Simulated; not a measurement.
# PtO2Mo2, a composed functional: a self-consistent calculation at fixed positions

Program: an electronic-structure code (development build), plane waves with its own PAW datasets. The cell is a known structure type with other elements put in, at an estimated volume. It was generated, and needn't be a real material.

## Input

Lengths are in Å, energies in eV and positions fractional. Keys for the starting density, mixing and convergence are left out.

```yaml
crystal:
  lattice:
    - [0.0, 3.11454, 0.0]
    - [3.11454, 0.0, 0.0]
    - [1.55727, 1.55727, -5.55135]
  atoms:
    - { symbol: Pt, position: [0.0, 0.0, 0.0] }
    - { symbol: O, position: [0.1399, 0.1399, 0.7202] }
    - { symbol: O, position: [0.8601, 0.8601, 0.2798] }
    - { symbol: Mo, position: [0.3302, 0.3302, 0.3396] }
    - { symbol: Mo, position: [0.6698, 0.6698, 0.6604] }
kpoints:
  mp_grid: { grid: [4, 4, 2], shift: [0, 0, 0] }
magnetization:
  spin_polarized: false
scf:
  occupations: { method: fermi_dirac, width: 0.0227 }
hamiltonian:
  pseudopotentials: { kind: paw }
  xc:
    exchange: hjs_pbesol
    correlation: pbesol
    exx: { coeff: 0.27, omega: 0.284 }
basis:
  ecutwfc: 420
```

## Result

The hybrid ran on the mesh above. Its free energy and density were then corrected to a 6×6×3 mesh, by adding the change that a PBEsol run showed between the two meshes.

- Free energy: -23369.8293 eV per cell, -4673.9659 eV per atom (its zero depends on the PAW datasets)
- Valence electrons: 58
- k-points at the start of the run: 14
- Spin: not polarised

Electrons near each atom are the smooth valence density's integral over a sphere (radii in Å: Pt 1.40, O 0.95, Mo 1.40). The spheres may overlap, only waves up to 11 Å⁻¹ are summed, and the values aren't ionic charges.

| Atom | Electrons |
|---|---|
| Pt 1 | 19.90 |
| O 2 | 6.39 |
| O 3 | 6.39 |
| Mo 4 | 12.95 |
| Mo 5 | 12.95 |

Long-wave Fourier components of the smooth valence density, as its integral over the cell times exp(-iG·r), in electrons:

| h k l | d, Å | Re | Im |
|---|---|---|---|
| 0 0 1 | 5.551 | 1.02 | 0.00 |
| 0 1 0 | 2.999 | 8.90 | 0.00 |
| 0 1 1 | 2.999 | 8.90 | 0.00 |
| 1 0 0 | 2.999 | 8.90 | 0.00 |
| 1 0 1 | 2.999 | 8.90 | 0.00 |
| 0 0 2 | 2.776 | -3.39 | 0.00 |
| 0 1 2 | 2.383 | 13.6 | 0.00 |
| 0 1 -1 | 2.383 | 13.6 | 0.00 |
| 1 0 2 | 2.383 | 13.6 | 0.00 |
| 1 0 -1 | 2.383 | 13.6 | 0.00 |
| 1 1 1 | 2.202 | 24.4 | 0.00 |
| 1 -1 0 | 2.202 | 24.5 | 0.00 |
| 1 1 0 | 2.047 | 0.67 | 0.00 |
| 1 1 2 | 2.047 | 0.65 | 0.00 |

This state isn't known to be the ground state.
